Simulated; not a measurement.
# Na4O8Co2Ge, r2SCAN: a self-consistent calculation at fixed positions

Program: an electronic-structure code (development build), plane waves with its own PAW datasets. The cell is a crystal's, with a point defect. It was generated, and needn't be a real material.

## Input

Lengths are in Å, energies in eV and positions fractional. Keys for the starting density, mixing and convergence are left out.

```yaml
crystal:
  lattice:
    - [5.044963, -0.01386, -0.023789]
    - [-0.019639, 6.943656, -0.053591]
    - [-0.025031, -0.041859, 5.724968]
  atoms:
    - { symbol: Na, position: [0.488599, 0.236568, 0.330087] }
    - { symbol: Na, position: [0.993325, 0.721879, 0.654439] }
    - { symbol: O, position: [0.975279, 0.236226, 0.374025] }
    - { symbol: O, position: [0.421102, 0.728866, 0.616692] }
    - { symbol: O, position: [0.4174, 0.538599, 0.168392] }
    - { symbol: O, position: [0.943759, 0.038981, 0.826641] }
    - { symbol: O, position: [0.374463, 0.936651, 0.211067] }
    - { symbol: O, position: [0.855927, 0.459413, 0.80268] }
    - { symbol: Na, position: [0.981926, 0.512913, 0.183072] }
    - { symbol: Na, position: [0.48688, 0.965969, 0.841384] }
    - { symbol: Co, position: [0.961889, 0.00072, 0.204857] }
    - { symbol: Co, position: [0.501053, 0.519157, 0.805211] }
    - { symbol: O, position: [0.835229, 0.750733, 0.293161] }
    - { symbol: O, position: [0.303225, 0.25731, 0.710047] }
    - { symbol: Ge, position: [0.950911, 0.24953, 0.655329] }
kpoints:
  mp_grid: { grid: [4, 3, 3], shift: [0.0, 0.5, 0.0] }
magnetization:
  spin_polarized: false
scf:
  occupations: { method: cold, width: 0.1653 }
  lower_state_search: "off"
hamiltonian:
  pseudopotentials: { kind: paw }
  xc: r2scan
total_charge: -2
basis:
  ecutwfc: 500
```

## Result

- Free energy: -25049.0295 eV per cell, -1669.9353 eV per atom (its zero depends on the PAW datasets)
- Energy extrapolated to zero smearing: -25049.0047 eV per cell
- Valence electrons: 134
- k-points at the start of the run: 19
- Spin: not polarised

Electrons near each atom are the smooth valence density's integral over a sphere (radii in Å: Na 1.40, O 0.95, Co 1.39, Ge 1.40). The spheres may overlap, only waves up to 11 Å⁻¹ are summed, and the values aren't ionic charges.

| Atom | Electrons |
|---|---|
| Na 1 | 8.51 |
| Na 2 | 8.65 |
| O 3 | 5.95 |
| O 4 | 5.58 |
| O 5 | 5.50 |
| O 6 | 5.74 |
| O 7 | 5.49 |
| O 8 | 5.85 |
| Na 9 | 8.89 |
| Na 10 | 8.63 |
| Co 11 | 16.73 |
| Co 12 | 16.97 |
| O 13 | 5.58 |
| O 14 | 5.76 |
| Ge 15 | 15.48 |

Long-wave Fourier components of the smooth valence density, as its integral over the cell times exp(-iG·r), in electrons:

| h k l | d, Å | Re | Im |
|---|---|---|---|
| 0 1 0 | 6.943 | -1.47 | -7.49 |
| 0 0 1 | 5.724 | -0.53 | 8.26 |
| 1 0 0 | 5.045 | 12.0 | 4.28 |
| 0 1 -1 | 4.450 | -2.72 | 24.6 |
| 0 1 1 | 4.384 | 2.91 | -10.3 |
| 1 -1 0 | 4.092 | 15.3 | 7.61 |
| 1 1 0 | 4.070 | 14.9 | -9.16 |
| 1 0 -1 | 3.802 | -9.47 | 14.4 |
| 1 0 1 | 3.768 | -7.59 | -13.3 |
| 0 2 0 | 3.471 | 12.9 | -5.51 |
| 1 1 -1 | 3.343 | -10.8 | -3.11 |
| 1 -1 1 | 3.331 | -3.79 | -2.85 |
| 1 -1 -1 | 3.327 | 12.0 | 0.94 |
| 1 1 1 | 3.292 | 18.6 | 4.47 |

This state isn't known to be the ground state.
